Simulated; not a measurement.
# Br2Yb2O2, HSE06: a self-consistent calculation at fixed positions

Program: an electronic-structure code (development build), plane waves with its own PAW datasets. The cell matches entry 1542172 of the Crystallography Open Database, at 1.050 times its volume per atom.

## Input

Lengths are in Å, energies in eV and positions fractional. Keys for the starting density, mixing and convergence are left out.

```yaml
crystal:
  lattice:
    - [3.846724, 0.0, 0.0]
    - [0.0, 3.846724, 0.0]
    - [0.0, 0.0, 8.445168]
  atoms:
    - { symbol: Br, position: [0.0, 0.5, 0.67], spin: 0.0 }
    - { symbol: Br, position: [0.5, 0.0, 0.33], spin: 0.0 }
    - { symbol: Yb, position: [0.0, 0.5, 0.133], spin: 1.0 }
    - { symbol: Yb, position: [0.5, 0.0, 0.867], spin: 1.0 }
    - { symbol: O, position: [0.0, 0.0, 0.0], spin: 0.0 }
    - { symbol: O, position: [0.5, 0.5, 0.0], spin: 0.0 }
kpoints:
  mp_grid: { grid: [5, 5, 2], shift: [0, 0, 0] }
magnetization:
  spin_polarized: true
scf:
  occupations: { method: fermi_dirac }
hamiltonian:
  pseudopotentials: { kind: paw }
  xc: hse06
basis:
  ecutwfc: 420
```

## Result

- Free energy: -34303.6724 eV per cell, -5717.2787 eV per atom (its zero depends on the PAW datasets)
- Energy extrapolated to zero smearing: -34303.6724 eV per cell
- Valence electrons: 74
- k-points at the start of the run: 12
- Spin: collinear
- Total spin moment of the cell: about 2.0 μB

Electrons near each atom are the smooth valence density's integral over a sphere (radii in Å: Br 1.40, Yb 1.40, O 0.95). The spheres may overlap, only waves up to 11 Å⁻¹ are summed, and the values aren't ionic charges. The spin moments are the program's own, from other spheres that don't overlap.

| Atom | Electrons | Spin moment, μB |
|---|---|---|
| Br 1 | 6.12 | 0.00 |
| Br 2 | 6.12 | 0.00 |
| Yb 3 | 21.92 | 0.98 |
| Yb 4 | 21.92 | 0.98 |
| O 5 | 5.80 | 0.01 |
| O 6 | 5.80 | 0.01 |

Long-wave Fourier components of the smooth valence density, as its integral over the cell times exp(-iG·r), in electrons:

| h k l | d, Å | Re | Im |
|---|---|---|---|
| 0 0 1 | 8.445 | 35.7 | 0.00 |
| 0 0 2 | 4.223 | 2.18 | 0.00 |
| 0 1 1 | 3.501 | 0.00 | 19.5 |
| 0 1 -1 | 3.501 | 0.00 | -19.5 |
| 1 0 1 | 3.501 | 0.00 | -19.5 |
| 1 0 -1 | 3.501 | 0.00 | 19.5 |
| 0 1 2 | 2.844 | 0.00 | 35.7 |
| 0 1 -2 | 2.844 | 0.00 | -35.7 |
| 1 0 2 | 2.844 | 0.00 | -35.7 |
| 1 0 -2 | 2.844 | 0.00 | 35.7 |
| 0 0 3 | 2.815 | -11.5 | 0.00 |
| 1 1 0 | 2.720 | -26.5 | 0.00 |
| 1 -1 0 | 2.720 | -26.5 | 0.00 |
| 1 1 1 | 2.589 | -9.60 | 0.00 |

This state isn't known to be the ground state.
